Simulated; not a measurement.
# Ni4Pb2O8, r2SCAN: a self-consistent calculation at fixed positions

Program: an electronic-structure code (development build), plane waves with its own PAW datasets. The cell is a known structure type with other elements put in, at an estimated volume. It was generated, and needn't be a real material.

## Input

Lengths are in Å, energies in eV and positions fractional. Keys for the starting density, mixing and convergence are left out.

```yaml
crystal:
  lattice:
    - [0.0, 4.38691134, 4.38691134]
    - [4.38691134, 0.0, 4.38691134]
    - [4.38691134, 4.38691134, 0.0]
  atoms:
    - { symbol: Ni, position: [0.625, 0.625, 0.625] }
    - { symbol: Ni, position: [0.125, 0.625, 0.625] }
    - { symbol: Ni, position: [0.625, 0.625, 0.125] }
    - { symbol: Ni, position: [0.625, 0.125, 0.625] }
    - { symbol: Pb, position: [0.0, 0.0, 0.0] }
    - { symbol: Pb, position: [0.25, 0.25, 0.25] }
    - { symbol: O, position: [0.3685, 0.3685, 0.3685] }
    - { symbol: O, position: [0.3555, 0.8815, 0.8815] }
    - { symbol: O, position: [0.3685, 0.3685, 0.8945] }
    - { symbol: O, position: [0.8815, 0.3555, 0.8815] }
    - { symbol: O, position: [0.8945, 0.3685, 0.3685] }
    - { symbol: O, position: [0.8815, 0.8815, 0.8815] }
    - { symbol: O, position: [0.3685, 0.8945, 0.3685] }
    - { symbol: O, position: [0.8815, 0.8815, 0.3555] }
kpoints:
  mp_grid: { grid: [4, 4, 4], shift: [0.0, 0.0, 0.0] }
magnetization:
  spin_polarized: false
scf:
  occupations: { method: gaussian, width: 0.0404 }
  lower_state_search: "off"
hamiltonian:
  pseudopotentials: { kind: paw }
  xc: r2scan
basis:
  ecutwfc: 500
```

## Result

- Free energy: -51747.5912 eV per cell, -3696.2565 eV per atom (its zero depends on the PAW datasets)
- Energy extrapolated to zero smearing: -51747.5789 eV per cell
- Valence electrons: 148
- k-points at the start of the run: 8
- Spin: not polarised

Electrons near each atom are the smooth valence density's integral over a sphere (radii in Å: Ni 1.38, Pb 1.40, O 0.95). The spheres may overlap, only waves up to 11 Å⁻¹ are summed, and the values aren't ionic charges.

| Atom | Electrons |
|---|---|
| Ni 1 | 17.04 |
| Ni 2 | 17.04 |
| Ni 3 | 17.04 |
| Ni 4 | 17.04 |
| Pb 5 | 13.93 |
| Pb 6 | 13.93 |
| O 7 | 5.81 |
| O 8 | 5.81 |
| O 9 | 5.81 |
| O 10 | 5.81 |
| O 11 | 5.81 |
| O 12 | 5.81 |
| O 13 | 5.81 |
| O 14 | 5.81 |

Long-wave Fourier components of the smooth valence density, as its integral over the cell times exp(-iG·r), in electrons:

| h k l | d, Å | Re | Im |
|---|---|---|---|
| 0 0 1 | 5.066 | -10.0 | 10.0 |
| 0 1 0 | 5.066 | -10.0 | 10.0 |
| 1 0 0 | 5.066 | -10.0 | 10.0 |
| 1 1 1 | 5.066 | -10.0 | -10.0 |
| 0 1 -1 | 3.102 | 15.5 | 0.00 |
| 1 0 -1 | 3.102 | 15.5 | 0.00 |
| 1 1 2 | 3.102 | 15.5 | 0.00 |
| 1 2 1 | 3.102 | 15.5 | 0.00 |
| 1 -1 0 | 3.102 | 15.5 | 0.00 |
| 2 1 1 | 3.102 | 15.5 | 0.00 |
| 0 1 2 | 2.645 | 25.0 | 25.0 |
| 0 2 1 | 2.645 | 25.0 | 25.0 |
| 1 0 2 | 2.645 | 25.0 | 25.0 |
| 1 1 -1 | 2.645 | 25.0 | -25.0 |

This state isn't known to be the ground state.
